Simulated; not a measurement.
# CsFIn5S2, HSE06: a self-consistent calculation at fixed positions

Program: an electronic-structure code (development build), plane waves with its own PAW datasets. The cell is a known structure type with other elements put in, at an estimated volume. It was generated, and needn't be a real material.

## Input

Lengths are in Å, energies in eV and positions fractional. Keys for the starting density, mixing and convergence are left out.

```yaml
crystal:
  lattice:
    - [4.395017, 0.0, 0.0]
    - [0.0, 4.395017, 0.0]
    - [0.0, 0.0, 11.454539]
  atoms:
    - { symbol: Cs, position: [0.5, 0.5, 0.5] }
    - { symbol: F, position: [0.5, 0.5, 0.0] }
    - { symbol: In, position: [0.0, 0.0, 0.0] }
    - { symbol: In, position: [0.0, 0.5, 0.19644] }
    - { symbol: In, position: [0.5, 0.0, 0.19644] }
    - { symbol: In, position: [0.0, 0.5, 0.80356] }
    - { symbol: In, position: [0.5, 0.0, 0.80356] }
    - { symbol: S, position: [0.0, 0.0, 0.31865] }
    - { symbol: S, position: [0.0, 0.0, 0.68135] }
kpoints:
  mp_grid: { grid: [3, 3, 1], shift: [0, 0, 0] }
magnetization:
  spin_polarized: false
scf:
  occupations: { method: fermi_dirac }
hamiltonian:
  pseudopotentials: { kind: paw }
  xc: hse06
basis:
  ecutwfc: 420
```

## Result

The hybrid ran on the mesh above. Its free energy and density were then corrected to a 4×4×2 mesh, by adding the change that a PBE run showed between the two meshes.

- Free energy: -36297.7460 eV per cell, -4033.0829 eV per atom (its zero depends on the PAW datasets)
- Valence electrons: 93
- k-points at the start of the run: 3
- Spin: not polarised

Electrons near each atom are the smooth valence density's integral over a sphere (radii in Å: Cs 1.40, F 0.96, In 1.40, S 1.32). The spheres may overlap, only waves up to 11 Å⁻¹ are summed, and the values aren't ionic charges.

| Atom | Electrons |
|---|---|
| Cs 1 | 6.70 |
| F 2 | 6.67 |
| In 3 | 11.32 |
| In 4 | 11.49 |
| In 5 | 11.49 |
| In 6 | 11.49 |
| In 7 | 11.49 |
| S 8 | 5.44 |
| S 9 | 5.44 |

Long-wave Fourier components of the smooth valence density, as its integral over the cell times exp(-iG·r), in electrons:

| h k l | d, Å | Re | Im |
|---|---|---|---|
| 0 0 1 | 11.454 | 22.8 | 0.00 |
| 0 0 2 | 5.727 | -16.3 | 0.00 |
| 0 1 0 | 4.395 | 6.52 | 0.00 |
| 1 0 0 | 4.395 | 6.52 | 0.00 |
| 0 1 1 | 4.103 | 4.39 | 0.00 |
| 0 1 -1 | 4.103 | 4.39 | 0.00 |
| 1 0 1 | 4.103 | 4.39 | 0.00 |
| 1 0 -1 | 4.103 | 4.39 | 0.00 |
| 0 0 3 | 3.818 | -12.9 | 0.00 |
| 0 1 2 | 3.487 | -5.74 | 0.00 |
| 0 1 -2 | 3.487 | -5.74 | 0.00 |
| 1 0 2 | 3.487 | -5.74 | 0.00 |
| 1 0 -2 | 3.487 | -5.74 | 0.00 |
| 1 1 0 | 3.108 | -8.67 | 0.00 |

This state isn't known to be the ground state.
